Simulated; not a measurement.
# Si2H8, PBE: a self-consistent calculation at fixed positions

Program: an electronic-structure code (development build), plane waves with its own PAW datasets. The cell is a known structure type with other elements put in, at an estimated volume. It was generated, and needn't be a real material.

## Input

Lengths are in Å, energies in eV and positions fractional. Keys for the starting density, mixing and convergence are left out.

```yaml
crystal:
  lattice:
    - [0.0, 4.204401, 0.0]
    - [4.10244, -2.1022, 0.0]
    - [-0.141634, 2.1022, -7.061489]
  atoms:
    - { symbol: Si, position: [0.9258, 0.75, 0.75] }
    - { symbol: Si, position: [0.0742, 0.25, 0.25] }
    - { symbol: H, position: [0.9698, 0.4509, 0.8035] }
    - { symbol: H, position: [0.3224, 0.0491, 0.6965] }
    - { symbol: H, position: [0.0302, 0.5491, 0.1965] }
    - { symbol: H, position: [0.6776, 0.9509, 0.3035] }
    - { symbol: H, position: [0.7493, 0.6467, 0.5765] }
    - { symbol: H, position: [0.6791, 0.8533, 0.9235] }
    - { symbol: H, position: [0.2507, 0.3533, 0.4235] }
    - { symbol: H, position: [0.3209, 0.1467, 0.0765] }
kpoints:
  mp_grid: { grid: [5, 5, 3], shift: [0.5, 0.0, 0.5] }
magnetization:
  spin_polarized: false
scf:
  occupations: { method: fermi_dirac }
  lower_state_search: "off"
hamiltonian:
  pseudopotentials: { kind: paw }
  xc: pbe
basis:
  ecutwfc: 420
```

## Result

- Free energy: -1397.9350 eV per cell, -139.7935 eV per atom (its zero depends on the PAW datasets)
- Energy extrapolated to zero smearing: -1397.9350 eV per cell
- Valence electrons: 16
- k-points at the start of the run: 38
- Spin: not polarised

Electrons near each atom are the smooth valence density's integral over a sphere (radii in Å: Si 1.40, H 0.66). The spheres may overlap, only waves up to 11 Å⁻¹ are summed, and the values aren't ionic charges.

| Atom | Electrons |
|---|---|
| Si 1 | 3.66 |
| Si 2 | 3.66 |
| H 3 | 0.66 |
| H 4 | 0.66 |
| H 5 | 0.66 |
| H 6 | 0.66 |
| H 7 | 0.68 |
| H 8 | 0.68 |
| H 9 | 0.68 |
| H 10 | 0.68 |

Long-wave Fourier components of the smooth valence density, as the integral over the cell of the density times exp(-iG·r), in electrons:

| h k l | d, Å | Re | Im |
|---|---|---|---|
| 1 -1 1 | 3.625 | 3.05 | 0.00 |
| 1 0 0 | 3.625 | 3.05 | 0.00 |
| 1 0 1 | 3.609 | -1.61 | 0.00 |
| 1 -1 0 | 3.609 | 1.61 | 0.00 |
| 0 1 -1 | 3.578 | 4.08 | 0.00 |
| 0 0 2 | 3.531 | -3.73 | 0.00 |
| 0 1 1 | 3.516 | -2.72 | 0.00 |
| 1 0 -1 | 2.942 | 1.28 | 0.00 |
| 1 -1 2 | 2.942 | -1.28 | 0.00 |
| 1 0 2 | 2.916 | -3.44 | 0.00 |
| 1 -1 -1 | 2.916 | -3.44 | 0.00 |
| 1 1 0 | 2.269 | -4.04 | 0.00 |
| 1 -2 1 | 2.269 | 4.04 | 0.00 |
| 1 0 -2 | 2.264 | -0.57 | 0.00 |

This state isn't known to be the ground state.
